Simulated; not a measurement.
# Si2ThOs2, r2SCAN +U: a self-consistent calculation at fixed positions

Program: an electronic-structure code (development build), plane waves with its own PAW datasets. The cell is strained, with displaced atoms. It was generated, and needn't be a real material.

## Input

Lengths are in Å, energies in eV and positions fractional. Keys for the starting density, mixing and convergence are left out.

```yaml
crystal:
  lattice:
    - [0.016785, 4.197269, -0.054645]
    - [4.206048, 0.016785, -0.009728]
    - [2.122805, 2.171001, -4.939692]
  atoms:
    - { symbol: Si, position: [0.395183, 0.375953, 0.259243] }
    - { symbol: Si, position: [0.589199, 0.641231, 0.786817] }
    - { symbol: Th, position: [0.05793, 0.014644, 0.967367] }
    - { symbol: Os, position: [0.730304, 0.224194, 0.525942] }
    - { symbol: Os, position: [0.152579, 0.715665, 0.507289] }
kpoints:
  mp_grid: { grid: [5, 5, 4], shift: [0.0, 0.5, 0.5] }
magnetization:
  spin_polarized: false
scf:
  occupations: { method: fermi_dirac }
  lower_state_search: "off"
hamiltonian:
  pseudopotentials: { kind: paw }
  xc: r2scan
  hubbard:
    projectors: all-electron-ortho-atomic
    sites: [{ species: Os, l: d, u_eff: 2.85 }]
basis:
  ecutwfc: 500
```

## Result

- Free energy: -37314.5695 eV per cell, -7462.9139 eV per atom (its zero depends on the PAW datasets)
- Energy extrapolated to zero smearing: -37314.5298 eV per cell
- Valence electrons: 52
- k-points at the start of the run: 50
- Spin: not polarised

Electrons near each atom are the smooth valence density's integral over a sphere (radii in Å: Si 1.40, Th 1.40, Os 1.40). The spheres may overlap, only waves up to 11 Å⁻¹ are summed, and the values aren't ionic charges.

| Atom | Electrons |
|---|---|
| Si 1 | 3.97 |
| Si 2 | 4.27 |
| Th 3 | 8.61 |
| Os 4 | 15.27 |
| Os 5 | 15.26 |

Eigenvalues of the Hubbard occupation matrices (for one spin):

- Os 4 5d: 0.61 0.70 0.74 0.77 0.80
- Os 5 5d: 0.61 0.72 0.72 0.78 0.81

Long-wave Fourier components of the smooth valence density, as its integral over the cell times exp(-iG·r), in electrons:

| h k l | d, Å | Re | Im |
|---|---|---|---|
| 0 0 1 | 4.906 | -17.8 | 4.21 |
| 1 0 1 | 3.895 | -3.19 | -2.52 |
| 0 1 1 | 3.872 | 4.81 | 1.43 |
| 0 1 0 | 3.860 | 2.70 | -0.48 |
| 1 0 0 | 3.822 | 7.40 | -0.28 |
| 1 1 1 | 2.982 | -9.76 | -8.97 |
| 1 -1 0 | 2.959 | -11.9 | -3.95 |
| 1 0 2 | 2.613 | 9.12 | 0.77 |
| 0 1 2 | 2.588 | 0.88 | 0.64 |
| 0 1 -1 | 2.576 | 2.85 | -0.84 |
| 1 1 2 | 2.573 | 16.0 | 4.76 |
| 1 -1 1 | 2.551 | 16.9 | 0.92 |
| 1 0 -1 | 2.548 | 0.21 | -2.56 |
| 1 1 0 | 2.524 | 14.5 | 6.57 |

This state isn't known to be the ground state.
